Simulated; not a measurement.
# In4V8Cd2, a composed functional: a self-consistent calculation at fixed positions

Program: an electronic-structure code (development build), plane waves with its own PAW datasets. The cell is a known structure type with other elements put in, at an estimated volume. It was generated, and needn't be a real material.

## Input

Lengths are in Å, energies in eV and positions fractional. Keys for the starting density, mixing and convergence are left out.

```yaml
crystal:
  lattice:
    - [0.0, 4.836885, 4.836885]
    - [4.836885, 0.0, 4.836885]
    - [4.836885, 4.836885, 0.0]
  atoms:
    - { symbol: In, position: [0.625, 0.625, 0.625] }
    - { symbol: In, position: [0.125, 0.625, 0.625] }
    - { symbol: In, position: [0.625, 0.625, 0.125] }
    - { symbol: In, position: [0.625, 0.125, 0.625] }
    - { symbol: V, position: [0.865, 0.865, 0.865] }
    - { symbol: V, position: [0.845, 0.385, 0.385] }
    - { symbol: V, position: [0.865, 0.865, 0.405] }
    - { symbol: V, position: [0.385, 0.845, 0.385] }
    - { symbol: V, position: [0.405, 0.865, 0.865] }
    - { symbol: V, position: [0.385, 0.385, 0.385] }
    - { symbol: V, position: [0.865, 0.405, 0.865] }
    - { symbol: V, position: [0.385, 0.385, 0.845] }
    - { symbol: Cd, position: [0.0, 0.0, 0.0] }
    - { symbol: Cd, position: [0.25, 0.25, 0.25] }
kpoints:
  mp_grid: { grid: [3, 3, 3], shift: [0.0, 0.0, 0.0] }
magnetization:
  spin_polarized: false
scf:
  occupations: { method: fermi_dirac }
  lower_state_search: "off"
hamiltonian:
  pseudopotentials: { kind: paw }
  xc: { exchange: r2scan, correlation: pbe }
basis:
  ecutwfc: 500
```

## Result

- Free energy: -62279.8474 eV per cell, -4448.5605 eV per atom (its zero depends on the PAW datasets)
- Energy extrapolated to zero smearing: -62279.5235 eV per cell
- Valence electrons: 196
- k-points at the start of the run: 4
- Spin: not polarised

Electrons near each atom are the smooth valence density's integral over a sphere (radii in Å: In 1.40, V 1.40, Cd 1.40). The spheres may overlap, only waves up to 11 Å⁻¹ are summed, and the values aren't ionic charges.

| Atom | Electrons |
|---|---|
| In 1 | 12.67 |
| In 2 | 12.67 |
| In 3 | 12.67 |
| In 4 | 12.67 |
| V 5 | 12.70 |
| V 6 | 12.70 |
| V 7 | 12.70 |
| V 8 | 12.70 |
| V 9 | 12.70 |
| V 10 | 12.70 |
| V 11 | 12.70 |
| V 12 | 12.70 |
| Cd 13 | 19.53 |
| Cd 14 | 19.53 |

Long-wave Fourier components of the smooth valence density, as its integral over the cell times exp(-iG·r), in electrons:

| h k l | d, Å | Re | Im |
|---|---|---|---|
| 0 0 1 | 5.585 | -3.85 | 3.85 |
| 0 1 0 | 5.585 | -3.85 | 3.85 |
| 1 0 0 | 5.585 | -3.85 | 3.85 |
| 1 1 1 | 5.585 | -3.85 | -3.85 |
| 0 1 -1 | 3.420 | 30.3 | 0.00 |
| 1 0 -1 | 3.420 | 30.3 | 0.00 |
| 1 1 2 | 3.420 | 30.3 | 0.00 |
| 1 2 1 | 3.420 | 30.3 | 0.00 |
| 1 -1 0 | 3.420 | 30.3 | 0.00 |
| 2 1 1 | 3.420 | 30.3 | 0.00 |
| 0 1 2 | 2.917 | 22.0 | 22.0 |
| 0 2 1 | 2.917 | 22.0 | 22.0 |
| 1 0 2 | 2.917 | 22.0 | 22.0 |
| 1 1 -1 | 2.917 | 22.0 | -22.0 |

This state isn't known to be the ground state.
